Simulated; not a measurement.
# S2NaCr, r2SCAN: a self-consistent calculation at fixed positions

Program: an electronic-structure code (development build), plane waves with its own PAW datasets. The cell is strained, with displaced atoms. It was generated, and needn't be a real material.

## Input

Lengths are in Å, energies in eV and positions fractional. Keys for the starting density, mixing and convergence are left out.

```yaml
crystal:
  lattice:
    - [3.555027, 0.004292, -0.016213]
    - [-1.773796, 3.061116, 0.006115]
    - [-1.806406, 1.014668, 6.62608]
  atoms:
    - { symbol: S, position: [0.259647, 0.724679, 0.805317] }
    - { symbol: S, position: [0.771409, 0.302579, 0.198866] }
    - { symbol: Na, position: [0.49032, 0.489928, 0.506686] }
    - { symbol: Cr, position: [0.020243, 0.973549, 0.013713] }
kpoints:
  mp_grid: { grid: [6, 6, 3], shift: [0.0, 0.5, 0.0] }
magnetization:
  spin_polarized: false
scf:
  occupations: { method: fermi_dirac, width: 0.0496 }
  lower_state_search: "off"
hamiltonian:
  pseudopotentials: { kind: paw }
  xc: r2scan
basis:
  ecutwfc: 500
```

## Result

- Free energy: -6685.6261 eV per cell, -1671.4065 eV per atom (its zero depends on the PAW datasets)
- Energy extrapolated to zero smearing: -6685.5913 eV per cell
- Valence electrons: 35
- k-points at the start of the run: 54
- Spin: not polarised

Electrons near each atom are the smooth valence density's integral over a sphere (radii in Å: S 1.32, Na 1.40, Cr 1.40). The spheres may overlap, only waves up to 11 Å⁻¹ are summed, and the values aren't ionic charges.

| Atom | Electrons |
|---|---|
| S 1 | 5.40 |
| S 2 | 5.48 |
| Na 3 | 8.28 |
| Cr 4 | 13.41 |

Long-wave Fourier components of the smooth valence density, as the integral over the cell of the density times exp(-iG·r), in electrons:

| h k l | d, Å | Re | Im |
|---|---|---|---|
| 0 0 1 | 6.618 | 7.77 | -0.77 |
| 0 0 2 | 3.309 | 11.7 | -2.15 |
| 1 -1 -1 | 3.039 | 1.86 | -2.22 |
| 1 0 0 | 3.038 | 2.89 | -1.63 |
| 0 1 0 | 3.028 | 1.29 | 1.26 |
| 1 0 -1 | 2.947 | 11.0 | 0.73 |
| 1 -1 0 | 2.928 | 10.4 | -2.66 |
| 0 1 1 | 2.926 | 10.7 | 1.41 |
| 1 -1 -2 | 2.620 | 18.3 | -0.48 |
| 0 1 -1 | 2.608 | 17.7 | 2.54 |
| 1 0 1 | 2.606 | 18.2 | -2.08 |
| 1 0 -2 | 2.443 | -0.17 | -0.35 |
| 0 1 2 | 2.424 | 0.60 | 0.26 |
| 1 -1 1 | 2.421 | -0.34 | -2.67 |

This state isn't known to be the ground state. Spin polarisation was switched off, and a magnetic state may lie much lower.
